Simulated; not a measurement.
# O7Be4Te, LDA: a self-consistent calculation at fixed positions

Program: an electronic-structure code (development build), plane waves with its own PAW datasets. The cell is a slab in vacuum. It was generated, and needn't be a real material.

## Input

Lengths are in Å, energies in eV and positions fractional. Keys for the starting density, mixing and convergence are left out.

```yaml
crystal:
  lattice:
    - [5.167196, 0.0, 0.0]
    - [-0.133559, -5.221548, 0.0]
    - [0.0, 0.0, 17.03196199]
  atoms:
    - { symbol: O, position: [0.939597, 0.563851, 0.47074777] }
    - { symbol: O, position: [0.674797, 0.314259, 0.5847145] }
    - { symbol: O, position: [0.431477, 0.560609, 0.46529707] }
    - { symbol: O, position: [0.175379, 0.825043, 0.58380734] }
    - { symbol: O, position: [0.931214, 0.070494, 0.47223619] }
    - { symbol: O, position: [0.182559, 0.323374, 0.5813636] }
    - { symbol: O, position: [0.685483, 0.842001, 0.58272477] }
    - { symbol: Be, position: [0.692013, 0.562754, 0.41954356] }
    - { symbol: Be, position: [0.935758, 0.828208, 0.52495462] }
    - { symbol: Be, position: [0.939971, 0.320698, 0.52612834] }
    - { symbol: Be, position: [0.182814, 0.560464, 0.4152855] }
    - { symbol: Te, position: [0.434608, 0.581801, 0.58117185] }
kpoints:
  mp_grid: { grid: [4, 4, 1], shift: [0.0, 0.0, 0.0] }
magnetization:
  spin_polarized: false
scf:
  occupations: { method: fermi_dirac }
hamiltonian:
  pseudopotentials: { kind: paw }
  xc: lda
basis:
  ecutwfc: 420
```

## Result

- Free energy: -11063.5565 eV per cell, -921.9630 eV per atom (its zero depends on the PAW datasets)
- Energy extrapolated to zero smearing: -11063.4768 eV per cell
- Valence electrons: 66
- k-points at the start of the run: 10
- Spin: not polarised

Electrons near each atom are the smooth valence density's integral over a sphere (radii in Å: O 0.95, Be 1.31, Te 1.40). The spheres may overlap, only waves up to 11 Å⁻¹ are summed, and the values aren't ionic charges.

| Atom | Electrons |
|---|---|
| O 1 | 5.94 |
| O 2 | 5.64 |
| O 3 | 5.87 |
| O 4 | 5.71 |
| O 5 | 5.67 |
| O 6 | 5.74 |
| O 7 | 5.70 |
| Be 8 | 3.34 |
| Be 9 | 4.89 |
| Be 10 | 4.90 |
| Be 11 | 3.28 |
| Te 12 | 15.38 |

Long-wave Fourier components of the smooth valence density, as the integral over the cell of the density times exp(-iG·r), in electrons:

| h k l | d, Å | Re | Im |
|---|---|---|---|
| 0 0 1 | 17.032 | -58.9 | 15.0 |
| 0 0 2 | 8.516 | 40.5 | -24.5 |
| 0 0 3 | 5.677 | -17.3 | 25.1 |
| 0 1 0 | 5.221 | -16.9 | 8.18 |
| 1 0 0 | 5.165 | -3.86 | -1.94 |
| 0 1 1 | 4.992 | 13.2 | -9.91 |
| 0 1 -1 | 4.992 | 17.0 | -4.51 |
| 1 0 1 | 4.943 | 4.97 | -4.52 |
| 1 0 -1 | 4.943 | 0.08 | 7.27 |
| 0 1 2 | 4.451 | -7.14 | 9.08 |
| 0 1 -2 | 4.451 | -13.4 | 0.31 |
| 1 0 2 | 4.417 | -3.25 | 10.1 |
| 1 0 -2 | 4.417 | 5.17 | -9.90 |
| 0 0 4 | 4.258 | -3.43 | -17.0 |

This state isn't known to be the ground state.
